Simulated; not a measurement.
# V16, r2SCAN: a self-consistent calculation at fixed positions

Program: an electronic-structure code (development build), plane waves with its own PAW datasets. The cell is a slab in vacuum. It was generated, and needn't be a real material.

## Input

Lengths are in Å, energies in eV and positions fractional. Keys for the starting density, mixing and convergence are left out.

```yaml
crystal:
  lattice:
    - [4.402661, 0.0, 0.0]
    - [0.022924, -2.644597, 0.0]
    - [0.0, 0.0, 36.05326312]
  atoms:
    - { symbol: V, position: [0.283646, 0.779173, 0.23576229] }
    - { symbol: V, position: [0.708542, 0.488156, 0.26886969] }
    - { symbol: V, position: [0.215408, 0.14755, 0.31433722] }
    - { symbol: V, position: [0.733349, 0.749787, 0.34383767] }
    - { symbol: V, position: [0.226259, 0.372143, 0.37642197] }
    - { symbol: V, position: [0.72996, 0.073894, 0.41132269] }
    - { symbol: V, position: [0.227687, 0.769503, 0.45233028] }
    - { symbol: V, position: [0.696102, 0.322201, 0.48348115] }
    - { symbol: V, position: [0.173255, 0.09392, 0.52170302] }
    - { symbol: V, position: [0.6423, 0.696697, 0.55469927] }
    - { symbol: V, position: [0.155657, 0.381841, 0.58895341] }
    - { symbol: V, position: [0.659869, 0.973558, 0.62705002] }
    - { symbol: V, position: [0.204435, 0.659052, 0.65794332] }
    - { symbol: V, position: [0.653009, 0.248908, 0.69495935] }
    - { symbol: V, position: [0.126957, 0.040955, 0.72799176] }
    - { symbol: V, position: [0.69701, 0.555216, 0.76423771] }
kpoints:
  mp_grid: { grid: [4, 7, 1], shift: [0.5, 0.5, 0.0] }
magnetization:
  spin_polarized: false
scf:
  occupations: { method: gaussian, width: 0.0301 }
  lower_state_search: "off"
hamiltonian:
  pseudopotentials: { kind: paw }
  xc: r2scan
efield:
  axis: 3
  dipole_correction: true
basis:
  ecutwfc: 500
```

## Result

- Free energy: -46665.9591 eV per cell, -2916.6224 eV per atom (its zero depends on the PAW datasets)
- Energy extrapolated to zero smearing: -46665.9538 eV per cell
- Valence electrons: 208
- k-points at the start of the run: 14
- Spin: not polarised

Electrons near each atom are the smooth valence density's integral over a sphere (radii in Å: V 1.40). The spheres may overlap, only waves up to 11 Å⁻¹ are summed, and the values aren't ionic charges.

| Atom | Electrons |
|---|---|
| V 1 | 12.04 |
| V 2 | 12.14 |
| V 3 | 12.31 |
| V 4 | 12.32 |
| V 5 | 12.40 |
| V 6 | 12.25 |
| V 7 | 12.19 |
| V 8 | 12.27 |
| V 9 | 12.33 |
| V 10 | 12.27 |
| V 11 | 12.30 |
| V 12 | 12.32 |
| V 13 | 12.34 |
| V 14 | 12.37 |
| V 15 | 12.23 |
| V 16 | 12.00 |

Long-wave Fourier components of the smooth valence density, as its integral over the cell times exp(-iG·r), in electrons:

| h k l | d, Å | Re | Im |
|---|---|---|---|
| 0 0 1 | 36.053 | -115 | 1.50 |
| 0 0 2 | 18.027 | -22.2 | -1.01 |
| 0 0 3 | 12.018 | 32.9 | -0.61 |
| 0 0 4 | 9.013 | 18.0 | 0.12 |
| 0 0 5 | 7.211 | -11.5 | 3.26 |
| 0 0 6 | 6.009 | -13.6 | -4.77 |
| 0 0 7 | 5.151 | -3.52 | 0.36 |
| 0 0 8 | 4.507 | 16.1 | 5.49 |
| 1 0 0 | 4.402 | -6.01 | -0.40 |
| 1 0 1 | 4.370 | -8.24 | 3.49 |
| 1 0 -1 | 4.370 | 11.0 | 0.46 |
| 1 0 2 | 4.277 | -2.23 | -0.30 |
| 1 0 -2 | 4.277 | 7.94 | -5.51 |
| 1 0 3 | 4.134 | 12.1 | -5.47 |

This state isn't known to be the ground state.
